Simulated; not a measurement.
# EuP, PBE: a self-consistent calculation at fixed positions

Program: an electronic-structure code (development build), plane waves with its own PAW datasets. The cell is a known structure type with other elements put in, then strained and with its atoms displaced. It was generated, and needn't be a real material.

## Input

Lengths are in Å, energies in eV and positions fractional. Keys for the starting density, mixing and convergence are left out.

```yaml
crystal:
  lattice:
    - [-0.002703, 3.000551, 2.993526]
    - [3.000653, -0.004468, 2.995291]
    - [2.998437, 3.000099, -0.002252]
  atoms:
    - { symbol: Eu, position: [0.50007, 0.512725, 0.491682] }
    - { symbol: P, position: [0.99265, 0.996416, 0.988757] }
kpoints:
  mp_grid: { grid: [5, 5, 5], shift: [0.0, 0.0, 0.5] }
magnetization:
  spin_polarized: false
scf:
  occupations: { method: fermi_dirac }
  lower_state_search: "off"
hamiltonian:
  pseudopotentials: { kind: paw }
  xc: pbe
basis:
  ecutwfc: 420
```

## Result

- Free energy: -9518.2510 eV per cell, -4759.1255 eV per atom (its zero depends on the PAW datasets)
- Energy extrapolated to zero smearing: -9517.8227 eV per cell
- Valence electrons: 22
- k-points at the start of the run: 63
- Spin: not polarised

Electrons near each atom are the smooth valence density's integral over a sphere (radii in Å: Eu 1.40, P 1.39). The spheres may overlap, only waves up to 11 Å⁻¹ are summed, and the values aren't ionic charges.

| Atom | Electrons |
|---|---|
| Eu 1 | 14.64 |
| P 2 | 4.42 |

Long-wave Fourier components of the smooth valence density, as its integral over the cell times exp(-iG·r), in electrons:

| h k l | d, Å | Re | Im |
|---|---|---|---|
| 0 1 0 | 3.467 | -8.32 | 0.92 |
| 1 0 0 | 3.464 | -8.35 | 0.12 |
| 0 0 1 | 3.464 | -8.34 | -0.39 |
| 1 1 1 | 3.460 | -8.37 | 0.65 |
| 1 0 1 | 3.003 | 11.4 | 0.71 |
| 0 1 1 | 3.001 | 11.4 | -0.09 |
| 1 1 0 | 2.995 | 11.3 | -0.63 |
| 1 -1 0 | 2.124 | 6.90 | 0.52 |
| 0 1 -1 | 2.122 | 6.84 | -0.87 |
| 1 1 2 | 2.121 | 6.89 | 0.25 |
| 1 0 -1 | 2.120 | 6.88 | -0.35 |
| 1 2 1 | 2.120 | 6.85 | -0.62 |
| 2 1 1 | 2.119 | 6.88 | -0.10 |
| 1 -1 1 | 1.812 | -4.91 | -0.66 |

This state isn't known to be the ground state.
